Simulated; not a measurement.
# KZn4P3, PBE: a self-consistent calculation at fixed positions

Program: an electronic-structure code (development build), plane waves with its own PAW datasets. The cell is a known structure type with other elements put in, then strained and with its atoms displaced. It was generated, and needn't be a real material.

## Input

Lengths are in Å, energies in eV and positions fractional. Keys for the starting density, mixing and convergence are left out.

```yaml
crystal:
  lattice:
    - [2.075489, 3.675522, 0.022415]
    - [-2.097817, 3.688413, 0.007416]
    - [0.046845, -2.409399, 11.167841]
  atoms:
    - { symbol: K, position: [0.47816, 0.545981, 0.510712] }
    - { symbol: Zn, position: [0.054316, 0.116973, 0.275033] }
    - { symbol: Zn, position: [0.899926, 0.935609, 0.717148] }
    - { symbol: Zn, position: [0.311834, 0.279507, 0.898293] }
    - { symbol: Zn, position: [0.688289, 0.711773, 0.095299] }
    - { symbol: P, position: [0.221476, 0.194486, 0.66775] }
    - { symbol: P, position: [0.766117, 0.750108, 0.320202] }
    - { symbol: P, position: [0.983612, 0.016575, 0.000935] }
kpoints:
  mp_grid: { grid: [5, 5, 2], shift: [0.0, 0.5, 0.5] }
magnetization:
  spin_polarized: false
scf:
  occupations: { method: fermi_dirac }
  lower_state_search: "off"
hamiltonian:
  pseudopotentials: { kind: paw }
  xc: pbe
basis:
  ecutwfc: 420
```

## Result

- Free energy: -17082.4417 eV per cell, -2135.3052 eV per atom (its zero depends on the PAW datasets)
- Energy extrapolated to zero smearing: -17082.4372 eV per cell
- Valence electrons: 72
- k-points at the start of the run: 25
- Spin: not polarised

Electrons near each atom are the smooth valence density's integral over a sphere (radii in Å: K 1.40, Zn 1.40, P 1.39). The spheres may overlap, only waves up to 11 Å⁻¹ are summed, and the values aren't ionic charges.

| Atom | Electrons |
|---|---|
| K 1 | 7.92 |
| Zn 2 | 11.21 |
| Zn 3 | 11.22 |
| Zn 4 | 11.03 |
| Zn 5 | 11.08 |
| P 6 | 4.53 |
| P 7 | 4.51 |
| P 8 | 4.38 |

Long-wave Fourier components of the smooth valence density, as the integral over the cell of the density times exp(-iG·r), in electrons:

| h k l | d, Å | Re | Im |
|---|---|---|---|
| 0 0 1 | 11.177 | 6.56 | 0.64 |
| 0 0 2 | 5.589 | -6.27 | -2.04 |
| 0 0 3 | 3.726 | 6.45 | 2.17 |
| 1 1 -1 | 3.657 | 5.30 | -0.01 |
| 0 1 0 | 3.618 | 9.12 | -1.07 |
| 1 0 0 | 3.604 | 6.52 | 1.81 |
| 1 1 0 | 3.602 | -2.52 | -2.53 |
| 0 1 -1 | 3.559 | -3.32 | -3.59 |
| 1 0 -1 | 3.532 | -6.56 | 2.41 |
| 1 1 -2 | 3.361 | 2.44 | 1.33 |
| 1 0 1 | 3.337 | 4.58 | -0.85 |
| 0 1 1 | 3.336 | 5.82 | 0.62 |
| 1 1 1 | 3.239 | -34.2 | 1.02 |
| 0 1 -2 | 3.202 | -34.2 | 4.73 |

This state isn't known to be the ground state.
